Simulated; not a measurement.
# SrFeO2, a composed functional: a self-consistent calculation at fixed positions

Program: an electronic-structure code (development build), plane waves with its own PAW datasets. The cell is strained, with displaced atoms. It was generated, and needn't be a real material.

## Input

Lengths are in Å, energies in eV and positions fractional. Keys for the starting density, mixing and convergence are left out.

```yaml
crystal:
  lattice:
    - [4.030632, 0.024831, 0.024345]
    - [0.024831, 4.062655, 0.037752]
    - [0.021195, 0.032868, 3.480718]
  atoms:
    - { symbol: Sr, position: [0.522825, 0.474369, 0.500019], spin: 0.0 }
    - { symbol: Fe, position: [0.031553, 0.043223, 0.994088], spin: 4.0 }
    - { symbol: O, position: [0.459452, 0.97282, 0.978804], spin: 0.0 }
    - { symbol: O, position: [0.937702, 0.497488, 0.985397], spin: 0.0 }
kpoints:
  mp_grid: { grid: [3, 3, 3], shift: [0, 0, 0] }
magnetization:
  spin_polarized: true
scf:
  occupations: { method: fermi_dirac, width: 0.0103 }
hamiltonian:
  pseudopotentials: { kind: paw }
  xc:
    exchange: pbe
    correlation: pbe
    exx: { coeff: 0.298, omega: 0.325 }
basis:
  ecutwfc: 420
```

## Result

The hybrid ran on the mesh above. Its free energy and density were then corrected to a 5×5×5 mesh, by adding the change that a PBE run showed between the two meshes.

- Free energy: -9163.5043 eV per cell, -2290.8761 eV per atom (its zero depends on the PAW datasets)
- Valence electrons: 38
- k-points at the start of the run: 14
- Spin: collinear
- Total spin moment of the cell: about 4.6 μB

Electrons near each atom are the smooth valence density's integral over a sphere (radii in Å: Sr 1.40, Fe 1.40, O 0.95). The spheres may overlap, only waves up to 11 Å⁻¹ are summed, and the values aren't ionic charges. The spin moments are the program's own, from other spheres that don't overlap.

| Atom | Electrons | Spin moment, μB |
|---|---|---|
| Sr 1 | 8.12 | -0.01 |
| Fe 2 | 16.00 | 3.19 |
| O 3 | 5.79 | 0.17 |
| O 4 | 5.76 | 0.15 |

Long-wave Fourier components of the smooth valence density, as its integral over the cell times exp(-iG·r), in electrons:

| h k l | d, Å | Re | Im |
|---|---|---|---|
| 0 1 0 | 4.062 | 6.11 | -3.67 |
| 1 0 0 | 4.030 | 6.20 | -0.99 |
| 0 0 1 | 3.480 | 16.6 | 1.58 |
| 1 1 0 | 2.878 | 6.09 | -8.61 |
| 1 -1 0 | 2.844 | 6.53 | -2.53 |
| 0 1 1 | 2.667 | 14.0 | -0.99 |
| 1 0 1 | 2.650 | 14.1 | -1.87 |
| 0 1 -1 | 2.619 | 13.7 | -2.07 |
| 1 0 -1 | 2.619 | 13.8 | -2.24 |
| 1 1 1 | 2.242 | -0.65 | -7.54 |
| 1 -1 -1 | 2.207 | -0.38 | 0.40 |
| 1 -1 1 | 2.197 | -0.10 | -0.43 |
| 1 1 -1 | 2.195 | -1.43 | -6.56 |
| 0 2 0 | 2.031 | 15.7 | -2.55 |

This state isn't known to be the ground state.
